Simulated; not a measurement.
# BaHSiSn, r2SCAN: a self-consistent calculation at fixed positions

Program: an electronic-structure code (development build), plane waves with its own PAW datasets. The cell is a known structure type with other elements put in, then strained and with its atoms displaced. It was generated, and needn't be a real material.

## Input

Lengths are in Å, energies in eV and positions fractional. Keys for the starting density, mixing and convergence are left out.

```yaml
crystal:
  lattice:
    - [4.306039, 0.050522, 0.021313]
    - [-2.109266, 3.691224, 0.001121]
    - [0.026113, 0.016661, 5.263783]
  atoms:
    - { symbol: Ba, position: [0.007203, 0.022513, 0.994676] }
    - { symbol: H, position: [0.666462, 0.335898, 0.867369] }
    - { symbol: Si, position: [0.314639, 0.672535, 0.43513] }
    - { symbol: Sn, position: [0.661092, 0.318079, 0.534677] }
kpoints:
  mp_grid: { grid: [5, 5, 4], shift: [0.0, 0.0, 0.0] }
magnetization:
  spin_polarized: false
scf:
  occupations: { method: fermi_dirac }
  lower_state_search: "off"
hamiltonian:
  pseudopotentials: { kind: paw }
  xc: r2scan
basis:
  ecutwfc: 500
```

## Result

- Free energy: -12658.7455 eV per cell, -3164.6864 eV per atom (its zero depends on the PAW datasets)
- Energy extrapolated to zero smearing: -12658.7255 eV per cell
- Valence electrons: 29
- k-points at the start of the run: 51
- Spin: not polarised

Electrons near each atom are the smooth valence density's integral over a sphere (radii in Å: Ba 1.40, H 0.66, Si 1.40, Sn 1.40). The spheres may overlap, only waves up to 11 Å⁻¹ are summed, and the values aren't ionic charges.

| Atom | Electrons |
|---|---|
| Ba 1 | 7.42 |
| H 2 | 0.72 |
| Si 3 | 3.44 |
| Sn 4 | 12.58 |

Long-wave Fourier components of the smooth valence density, as its integral over the cell times exp(-iG·r), in electrons:

| h k l | d, Å | Re | Im |
|---|---|---|---|
| 0 0 1 | 5.263 | -6.35 | 2.23 |
| 1 0 0 | 3.764 | -1.44 | 6.96 |
| 0 1 0 | 3.716 | -0.54 | -8.47 |
| 1 -1 0 | 3.688 | -2.13 | -6.80 |
| 1 0 1 | 3.079 | 5.61 | -6.54 |
| 1 0 -1 | 3.045 | 10.3 | -4.73 |
| 0 1 1 | 3.044 | 9.51 | 4.85 |
| 1 -1 1 | 3.028 | 10.5 | 4.98 |
| 0 1 -1 | 3.027 | 4.46 | 6.15 |
| 1 -1 -1 | 3.013 | 5.94 | 6.59 |
| 0 0 2 | 2.632 | 9.44 | -1.82 |
| 1 1 0 | 2.169 | 7.87 | 0.51 |
| 1 0 2 | 2.169 | 0.29 | 5.42 |
| 0 1 2 | 2.154 | -2.52 | -4.09 |

This state isn't known to be the ground state.
